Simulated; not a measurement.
# Ru2Si6V2, r2SCAN: a self-consistent calculation at fixed positions

Program: an electronic-structure code (development build), plane waves with its own PAW datasets. The cell is a known structure type with other elements put in, then strained and with its atoms displaced. It was generated, and needn't be a real material.

## Input

Lengths are in Å, energies in eV and positions fractional. Keys for the starting density, mixing and convergence are left out.

```yaml
crystal:
  lattice:
    - [3.690717, -0.066921, 0.064562]
    - [2.038527, -10.591899, -0.107821]
    - [-0.063288, -0.047579, -3.49452]
  atoms:
    - { symbol: Ru, position: [0.220722, 0.590364, 0.740094] }
    - { symbol: Ru, position: [0.799422, 0.41816, 0.266092] }
    - { symbol: Si, position: [0.648638, 0.698316, 0.748309] }
    - { symbol: Si, position: [0.354619, 0.307446, 0.252899] }
    - { symbol: V, position: [0.921668, 0.147856, 0.756517] }
    - { symbol: V, position: [0.063112, 0.852499, 0.25316] }
    - { symbol: Si, position: [0.3416, 0.349178, 0.760218] }
    - { symbol: Si, position: [0.655686, 0.647543, 0.243652] }
    - { symbol: Si, position: [0.521948, 0.949612, 0.761583] }
    - { symbol: Si, position: [0.465509, 0.04814, 0.258662] }
kpoints:
  mp_grid: { grid: [5, 2, 5], shift: [0.5, 0.0, 0.0] }
magnetization:
  spin_polarized: false
scf:
  occupations: { method: fermi_dirac }
  lower_state_search: "off"
hamiltonian:
  pseudopotentials: { kind: paw }
  xc: r2scan
basis:
  ecutwfc: 500
```

## Result

- Free energy: -21435.8645 eV per cell, -2143.5864 eV per atom (its zero depends on the PAW datasets)
- Energy extrapolated to zero smearing: -21435.7177 eV per cell
- Valence electrons: 82
- k-points at the start of the run: 26
- Spin: not polarised

Electrons near each atom are the smooth valence density's integral over a sphere (radii in Å: Ru 1.40, Si 1.40, V 1.40). The spheres may overlap, only waves up to 11 Å⁻¹ are summed, and the values aren't ionic charges.

| Atom | Electrons |
|---|---|
| Ru 1 | 15.70 |
| Ru 2 | 15.68 |
| Si 3 | 5.32 |
| Si 4 | 5.33 |
| V 5 | 11.95 |
| V 6 | 11.96 |
| Si 7 | 4.83 |
| Si 8 | 4.87 |
| Si 9 | 4.15 |
| Si 10 | 4.13 |

Long-wave Fourier components of the smooth valence density, as its integral over the cell times exp(-iG·r), in electrons:

| h k l | d, Å | Re | Im |
|---|---|---|---|
| 0 1 0 | 10.550 | -11.1 | 0.73 |
| 0 2 0 | 5.275 | 5.03 | -0.48 |
| 1 1 0 | 3.655 | 16.7 | 0.07 |
| 1 0 0 | 3.609 | 15.1 | 0.34 |
| 0 3 0 | 3.517 | -8.07 | -0.05 |
| 0 0 1 | 3.492 | -1.42 | 0.01 |
| 0 1 1 | 3.343 | 3.62 | 0.09 |
| 1 2 0 | 3.317 | -9.64 | 1.80 |
| 0 1 -1 | 3.288 | -0.55 | -0.54 |
| 1 -1 0 | 3.217 | -8.15 | 0.64 |
| 0 2 1 | 2.950 | 30.0 | -1.71 |
| 0 2 -1 | 2.875 | -31.0 | 0.36 |
| 1 3 0 | 2.829 | 3.62 | -3.28 |
| 1 -2 0 | 2.727 | 4.62 | -0.71 |

This state isn't known to be the ground state.
